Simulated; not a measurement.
# Co4As4, PBE: a self-consistent calculation at fixed positions

Program: an electronic-structure code (development build), plane waves with its own PAW datasets. The cell is strained, with displaced atoms. It was generated, and needn't be a real material.

## Input

Lengths are in Å, energies in eV and positions fractional. Keys for the starting density, mixing and convergence are left out.

```yaml
crystal:
  lattice:
    - [5.268513, 0.028164, 0.012075]
    - [0.031265, 5.824172, 0.032595]
    - [0.007969, 0.019378, 3.468166]
  atoms:
    - { symbol: Co, position: [0.070545, 0.217844, 0.235132] }
    - { symbol: Co, position: [0.014697, 0.820762, 0.78397] }
    - { symbol: Co, position: [0.48333, 0.67161, 0.783681] }
    - { symbol: Co, position: [0.46733, 0.324966, 0.314346] }
    - { symbol: As, position: [0.227819, 0.56882, 0.245605] }
    - { symbol: As, position: [0.863902, 0.399784, 0.702849] }
    - { symbol: As, position: [0.311305, 0.06668, 0.769785] }
    - { symbol: As, position: [0.725028, 0.910915, 0.249512] }
kpoints:
  mp_grid: { grid: [4, 3, 5], shift: [0.5, 0.5, 0.5] }
magnetization:
  spin_polarized: false
scf:
  occupations: { method: fermi_dirac, width: 0.0133 }
  lower_state_search: "off"
hamiltonian:
  pseudopotentials: { kind: paw }
  xc: pbe
basis:
  ecutwfc: 420
```

## Result

- Free energy: -39927.8687 eV per cell, -4990.9836 eV per atom (its zero depends on the PAW datasets)
- Energy extrapolated to zero smearing: -39927.8671 eV per cell
- Valence electrons: 128
- k-points at the start of the run: 30
- Spin: not polarised

Electrons near each atom are the smooth valence density's integral over a sphere (radii in Å: Co 1.39, As 1.40). The spheres may overlap, only waves up to 11 Å⁻¹ are summed, and the values aren't ionic charges.

| Atom | Electrons |
|---|---|
| Co 1 | 17.63 |
| Co 2 | 17.22 |
| Co 3 | 17.13 |
| Co 4 | 17.68 |
| As 5 | 15.29 |
| As 6 | 14.28 |
| As 7 | 14.67 |
| As 8 | 14.21 |

Long-wave Fourier components of the smooth valence density, as the integral over the cell of the density times exp(-iG·r), in electrons:

| h k l | d, Å | Re | Im |
|---|---|---|---|
| 0 1 0 | 5.824 | -4.03 | -1.98 |
| 1 0 0 | 5.268 | 2.23 | -15.0 |
| 1 1 0 | 3.928 | 1.90 | 0.65 |
| 1 -1 0 | 3.886 | 15.0 | 6.34 |
| 0 0 1 | 3.468 | 0.17 | -0.05 |
| 0 1 1 | 2.994 | -19.8 | 13.6 |
| 0 1 -1 | 2.965 | 31.0 | 5.16 |
| 0 2 0 | 2.912 | -13.2 | 7.96 |
| 1 0 1 | 2.903 | 0.24 | -0.85 |
| 1 0 -1 | 2.891 | 6.95 | -6.21 |
| 2 0 0 | 2.634 | 15.9 | 6.09 |
| 1 1 1 | 2.614 | 29.8 | 5.10 |
| 1 -1 -1 | 2.593 | -25.9 | 16.4 |
| 1 1 -1 | 2.586 | -28.2 | -11.6 |

This state isn't known to be the ground state. Spin polarisation was switched off, and a magnetic state may lie much lower.
